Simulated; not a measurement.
# K2Cr8Sn4, RPBE: a self-consistent calculation at fixed positions

Program: an electronic-structure code (development build), plane waves with its own PAW datasets. The cell is a known structure type with other elements put in, at an estimated volume. It was generated, and needn't be a real material.

## Input

Lengths are in Å, energies in eV and positions fractional. Keys for the starting density, mixing and convergence are left out.

```yaml
crystal:
  lattice:
    - [-4.15140925, 4.15140925, 3.83748414]
    - [4.15140925, -4.15140925, 3.83748414]
    - [4.15140925, 4.15140925, -3.83748414]
  atoms:
    - { symbol: K, position: [0.5, 0.0, 0.5] }
    - { symbol: K, position: [0.0, 0.5, 0.5] }
    - { symbol: Cr, position: [0.2426, 0.2303, 0.3027] }
    - { symbol: Cr, position: [0.7697, 0.0724, 0.0123] }
    - { symbol: Cr, position: [0.9276, 0.9399, 0.6973] }
    - { symbol: Cr, position: [0.0601, 0.7574, 0.9877] }
    - { symbol: Cr, position: [0.7426, 0.4399, 0.0123] }
    - { symbol: Cr, position: [0.2697, 0.2574, 0.6973] }
    - { symbol: Cr, position: [0.4276, 0.7303, 0.9877] }
    - { symbol: Cr, position: [0.5601, 0.5724, 0.3027] }
    - { symbol: Sn, position: [0.606, 0.606, 0.712] }
    - { symbol: Sn, position: [0.394, 0.106, 0.0] }
    - { symbol: Sn, position: [0.894, 0.894, 0.288] }
    - { symbol: Sn, position: [0.106, 0.394, 0.0] }
kpoints:
  mp_grid: { grid: [3, 3, 3], shift: [0.5, 0.5, 0.5] }
magnetization:
  spin_polarized: false
scf:
  occupations: { method: fermi_dirac }
  lower_state_search: "off"
hamiltonian:
  pseudopotentials: { kind: paw }
  xc: rpbe
basis:
  ecutwfc: 420
```

## Result

- Free energy: -54263.7785 eV per cell, -3875.9842 eV per atom (its zero depends on the PAW datasets)
- Energy extrapolated to zero smearing: -54263.5512 eV per cell
- Valence electrons: 186
- k-points at the start of the run: 6
- Spin: not polarised

Electrons near each atom are the smooth valence density's integral over a sphere (radii in Å: K 1.40, Cr 1.40, Sn 1.40). The spheres may overlap, only waves up to 11 Å⁻¹ are summed, and the values aren't ionic charges.

| Atom | Electrons |
|---|---|
| K 1 | 7.96 |
| K 2 | 7.96 |
| Cr 3 | 13.42 |
| Cr 4 | 13.42 |
| Cr 5 | 13.42 |
| Cr 6 | 13.42 |
| Cr 7 | 13.42 |
| Cr 8 | 13.42 |
| Cr 9 | 13.42 |
| Cr 10 | 13.42 |
| Sn 11 | 12.59 |
| Sn 12 | 12.59 |
| Sn 13 | 12.59 |
| Sn 14 | 12.59 |

Long-wave Fourier components of the smooth valence density, as its integral over the cell times exp(-iG·r), in electrons:

| h k l | d, Å | Re | Im |
|---|---|---|---|
| 0 0 1 | 5.871 | 36.7 | 0.00 |
| 1 -1 0 | 5.871 | 36.7 | 0.00 |
| 1 -1 1 | 4.151 | -26.1 | 0.00 |
| 1 -1 -1 | 4.151 | -26.1 | 0.00 |
| 1 1 -1 | 3.837 | 14.6 | 0.00 |
| 0 1 1 | 3.342 | -2.86 | 4.19 |
| 0 1 -2 | 3.342 | 2.86 | 4.19 |
| 1 0 1 | 3.342 | 2.86 | 4.19 |
| 1 0 -2 | 3.342 | -2.86 | 4.19 |
| 1 -2 0 | 3.342 | 2.86 | 4.19 |
| 1 -2 1 | 3.342 | -2.86 | 4.19 |
| 2 -1 0 | 3.342 | -2.86 | -4.19 |
| 2 -1 -1 | 3.342 | 2.86 | -4.19 |
| 0 2 -1 | 3.212 | -11.3 | 0.00 |

This state isn't known to be the ground state.
